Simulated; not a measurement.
# Th2, r2SCAN: a self-consistent calculation at fixed positions

Program: an electronic-structure code (development build), plane waves with its own PAW datasets. The cell is a known structure type with other elements put in, at an estimated volume. It was generated, and needn't be a real material.

## Input

Lengths are in Å, energies in eV and positions fractional. Keys for the starting density, mixing and convergence are left out.

```yaml
crystal:
  lattice:
    - [1.888752, 3.271412, 0.0]
    - [-1.888752, 3.271412, 0.0]
    - [0.0, 0.0, 5.930089]
  atoms:
    - { symbol: Th, position: [0.33333, 0.33334, 0.25] }
    - { symbol: Th, position: [0.66666, 0.66667, 0.75] }
kpoints:
  mp_grid: { grid: [6, 6, 3], shift: [0.0, 0.0, 0.5] }
magnetization:
  spin_polarized: false
scf:
  occupations: { method: gaussian, width: 0.2455 }
  lower_state_search: "off"
hamiltonian:
  pseudopotentials: { kind: paw }
  xc: r2scan
basis:
  ecutwfc: 500
```

## Result

- Free energy: -26488.9341 eV per cell, -13244.4671 eV per atom (its zero depends on the PAW datasets)
- Energy extrapolated to zero smearing: -26488.9046 eV per cell
- Valence electrons: 24
- k-points at the start of the run: 14
- Spin: not polarised

Electrons near each atom are the smooth valence density's integral over a sphere (radii in Å: Th 1.40). The spheres may overlap, only waves up to 11 Å⁻¹ are summed, and the values aren't ionic charges.

| Atom | Electrons |
|---|---|
| Th 1 | 8.50 |
| Th 2 | 8.50 |

Long-wave Fourier components of the smooth valence density, as its integral over the cell times exp(-iG·r), in electrons:

| h k l | d, Å | Re | Im |
|---|---|---|---|
| 0 1 0 | 3.271 | -4.41 | 0.00 |
| 1 0 0 | 3.271 | -4.41 | 0.00 |
| 1 1 0 | 3.271 | -4.41 | 0.00 |
| 0 0 2 | 2.965 | -7.16 | 0.00 |
| 0 1 1 | 2.864 | -5.76 | 0.00 |
| 0 1 -1 | 2.864 | 5.76 | 0.00 |
| 1 0 1 | 2.864 | -5.76 | 0.00 |
| 1 0 -1 | 2.864 | 5.76 | 0.00 |
| 1 1 1 | 2.864 | 5.76 | 0.00 |
| 1 1 -1 | 2.864 | -5.76 | 0.00 |
| 0 1 2 | 2.197 | 1.67 | 0.00 |
| 0 1 -2 | 2.197 | 1.67 | 0.00 |
| 1 0 2 | 2.197 | 1.67 | 0.00 |
| 1 0 -2 | 2.197 | 1.67 | 0.00 |

This state isn't known to be the ground state.
